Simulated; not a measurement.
# As2CaZn2, RPBE: a self-consistent calculation at fixed positions

Program: an electronic-structure code (development build), plane waves with its own PAW datasets. The cell is a slab in vacuum. It was generated, and needn't be a real material.

## Input

Lengths are in Å, energies in eV and positions fractional. Keys for the starting density, mixing and convergence are left out.

```yaml
crystal:
  lattice:
    - [8.005169, 0.0, 0.0]
    - [-0.984463, -3.935757, 0.0]
    - [0.0, 0.0, 10.773524]
  atoms:
    - { symbol: As, position: [0.088947, 0.643318, 0.233849] }
    - { symbol: As, position: [0.629315, 0.935506, 0.20112] }
    - { symbol: Ca, position: [0.932127, 0.099389, 0.052443] }
    - { symbol: Zn, position: [0.571256, 0.384362, 0.035657] }
    - { symbol: Zn, position: [0.330858, 0.781644, 0.083972] }
kpoints:
  mp_grid: { grid: [3, 5, 1], shift: [0.5, 0.5, 0.0] }
magnetization:
  spin_polarized: false
scf:
  occupations: { method: fermi_dirac }
  lower_state_search: "off"
hamiltonian:
  pseudopotentials: { kind: paw }
  xc: rpbe
basis:
  ecutwfc: 420
```

## Result

- Free energy: -18192.5702 eV per cell, -3638.5140 eV per atom (its zero depends on the PAW datasets)
- Energy extrapolated to zero smearing: -18192.4754 eV per cell
- Valence electrons: 64
- k-points at the start of the run: 8
- Spin: not polarised

Electrons near each atom are the smooth valence density's integral over a sphere (radii in Å: As 1.40, Ca 1.40, Zn 1.40). The spheres may overlap, only waves up to 11 Å⁻¹ are summed, and the values aren't ionic charges.

| Atom | Electrons |
|---|---|
| As 1 | 13.76 |
| As 2 | 13.82 |
| Ca 3 | 8.41 |
| Zn 4 | 10.98 |
| Zn 5 | 11.06 |

Long-wave Fourier components of the smooth valence density, as its integral over the cell times exp(-iG·r), in electrons:

| h k l | d, Å | Re | Im |
|---|---|---|---|
| 0 0 1 | 10.774 | 35.9 | -39.9 |
| 1 0 0 | 7.766 | -5.43 | 1.38 |
| 1 0 1 | 6.300 | -9.02 | 1.58 |
| 1 0 -1 | 6.300 | -8.33 | 2.22 |
| 0 0 2 | 5.387 | -2.58 | -29.0 |
| 1 0 2 | 4.426 | -8.50 | 7.66 |
| 1 0 -2 | 4.426 | -8.74 | -5.49 |
| 0 1 0 | 3.936 | 3.68 | 12.9 |
| 1 -1 0 | 3.914 | -17.1 | 6.95 |
| 2 0 0 | 3.883 | 9.71 | -16.3 |
| 0 1 1 | 3.697 | 17.3 | -3.40 |
| 0 1 -1 | 3.697 | -12.8 | 4.61 |
| 1 -1 1 | 3.679 | 4.21 | 19.2 |
| 1 -1 -1 | 3.679 | -11.1 | -14.6 |

This state isn't known to be the ground state.
